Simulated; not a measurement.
# MgPbLi2, PBE: a self-consistent calculation at fixed positions

Program: an electronic-structure code (development build), plane waves with its own PAW datasets. The cell is strained, with displaced atoms. It was generated, and needn't be a real material.

## Input

Lengths are in Å, energies in eV and positions fractional. Keys for the starting density, mixing and convergence are left out.

```yaml
crystal:
  lattice:
    - [-0.081361, 3.631139, 3.39928]
    - [3.388964, 0.025279, 3.29264]
    - [3.323423, 3.458958, 0.09082]
  atoms:
    - { symbol: Mg, position: [0.975737, 0.037958, 0.993456] }
    - { symbol: Pb, position: [0.490001, 0.533663, 0.446578] }
    - { symbol: Li, position: [0.274428, 0.317128, 0.237084] }
    - { symbol: Li, position: [0.832347, 0.760637, 0.711505] }
kpoints:
  mp_grid: { grid: [5, 5, 5], shift: [0.0, 0.0, 0.5] }
magnetization:
  spin_polarized: false
scf:
  occupations: { method: fermi_dirac, width: 0.1032 }
  lower_state_search: "off"
hamiltonian:
  pseudopotentials: { kind: paw }
  xc: pbe
basis:
  ecutwfc: 420
```

## Result

- Free energy: -14240.2281 eV per cell, -3560.0570 eV per atom (its zero depends on the PAW datasets)
- Energy extrapolated to zero smearing: -14240.2086 eV per cell
- Valence electrons: 30
- k-points at the start of the run: 63
- Spin: not polarised

Electrons near each atom are the smooth valence density's integral over a sphere (radii in Å: Mg 1.40, Pb 1.40, Li 1.40). The spheres may overlap, only waves up to 11 Å⁻¹ are summed, and the values aren't ionic charges.

| Atom | Electrons |
|---|---|
| Mg 1 | 8.83 |
| Pb 2 | 12.14 |
| Li 3 | 2.78 |
| Li 4 | 2.78 |

Long-wave Fourier components of the smooth valence density, as the integral over the cell of the density times exp(-iG·r), in electrons:

| h k l | d, Å | Re | Im |
|---|---|---|---|
| 1 0 0 | 4.068 | -1.12 | 0.35 |
| 1 1 1 | 3.946 | -1.21 | -2.26 |
| 0 1 0 | 3.902 | -2.39 | 0.32 |
| 0 0 1 | 3.809 | -1.34 | -2.80 |
| 1 0 1 | 3.526 | 11.5 | 5.56 |
| 0 1 1 | 3.395 | 11.9 | -0.10 |
| 1 1 0 | 3.296 | 12.2 | 0.30 |
| 1 -1 0 | 2.499 | 14.8 | 3.80 |
| 2 1 1 | 2.480 | 14.5 | -0.09 |
| 1 1 2 | 2.395 | 14.3 | 1.95 |
| 1 0 -1 | 2.368 | 14.3 | -2.24 |
| 1 2 1 | 2.361 | 14.0 | -3.80 |
| 0 1 -1 | 2.341 | 13.6 | -5.81 |
| 2 0 1 | 2.167 | 0.62 | 0.33 |

This state isn't known to be the ground state.
